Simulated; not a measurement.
# P2Eu2Au, PBE: a self-consistent calculation at fixed positions

Program: an electronic-structure code (development build), plane waves with its own PAW datasets. The cell is a crystal's, with a point defect. It was generated, and needn't be a real material.

## Input

Lengths are in Å, energies in eV and positions fractional. Keys for the starting density, mixing and convergence are left out.

```yaml
crystal:
  lattice:
    - [4.385854, 0.025708, 0.008101]
    - [-2.170663, 3.687677, 0.115276]
    - [0.015511, 0.263816, 8.060419]
  atoms:
    - { symbol: P, position: [0.410566, 0.683133, 0.248657] }
    - { symbol: P, position: [0.717092, 0.422289, 0.753919] }
    - { symbol: Eu, position: [0.026801, 0.022165, 0.010385] }
    - { symbol: Eu, position: [0.016459, 0.982874, 0.52961] }
    - { symbol: Au, position: [0.646294, 0.359632, 0.253312] }
kpoints:
  mp_grid: { grid: [5, 5, 3], shift: [0.5, 0.5, 0.0] }
magnetization:
  spin_polarized: false
scf:
  occupations: { method: fermi_dirac }
  lower_state_search: "off"
hamiltonian:
  pseudopotentials: { kind: paw }
  xc: pbe
basis:
  ecutwfc: 420
```

## Result

- Free energy: -32184.2726 eV per cell, -6436.8545 eV per atom (its zero depends on the PAW datasets)
- Energy extrapolated to zero smearing: -32183.3797 eV per cell
- Valence electrons: 63
- k-points at the start of the run: 38
- Spin: not polarised

Electrons near each atom are the smooth valence density's integral over a sphere (radii in Å: P 1.39, Eu 1.40, Au 1.40). The spheres may overlap, only waves up to 11 Å⁻¹ are summed, and the values aren't ionic charges.

| Atom | Electrons |
|---|---|
| P 1 | 5.00 |
| P 2 | 4.35 |
| Eu 3 | 14.67 |
| Eu 4 | 14.69 |
| Au 5 | 18.17 |

Long-wave Fourier components of the smooth valence density, as its integral over the cell times exp(-iG·r), in electrons:

| h k l | d, Å | Re | Im |
|---|---|---|---|
| 0 0 1 | 8.048 | 0.02 | -15.7 |
| 0 0 2 | 4.024 | 2.67 | -5.24 |
| 1 0 0 | 3.791 | 11.5 | 9.22 |
| 1 -1 0 | 3.752 | 18.3 | -16.2 |
| 0 1 0 | 3.695 | 10.3 | -9.70 |
| 1 0 1 | 3.478 | 7.04 | 9.87 |
| 0 1 1 | 3.443 | -6.88 | 5.96 |
| 1 -1 -1 | 3.441 | 8.09 | -1.69 |
| 1 0 -1 | 3.383 | -6.67 | -11.4 |
| 1 -1 1 | 3.362 | -7.25 | 5.89 |
| 0 1 -1 | 3.278 | 7.36 | -10.5 |
| 0 1 2 | 2.814 | 26.9 | 2.59 |
| 1 0 2 | 2.810 | 24.6 | -16.4 |
| 1 -1 -2 | 2.787 | 20.4 | 13.0 |

This state isn't known to be the ground state.
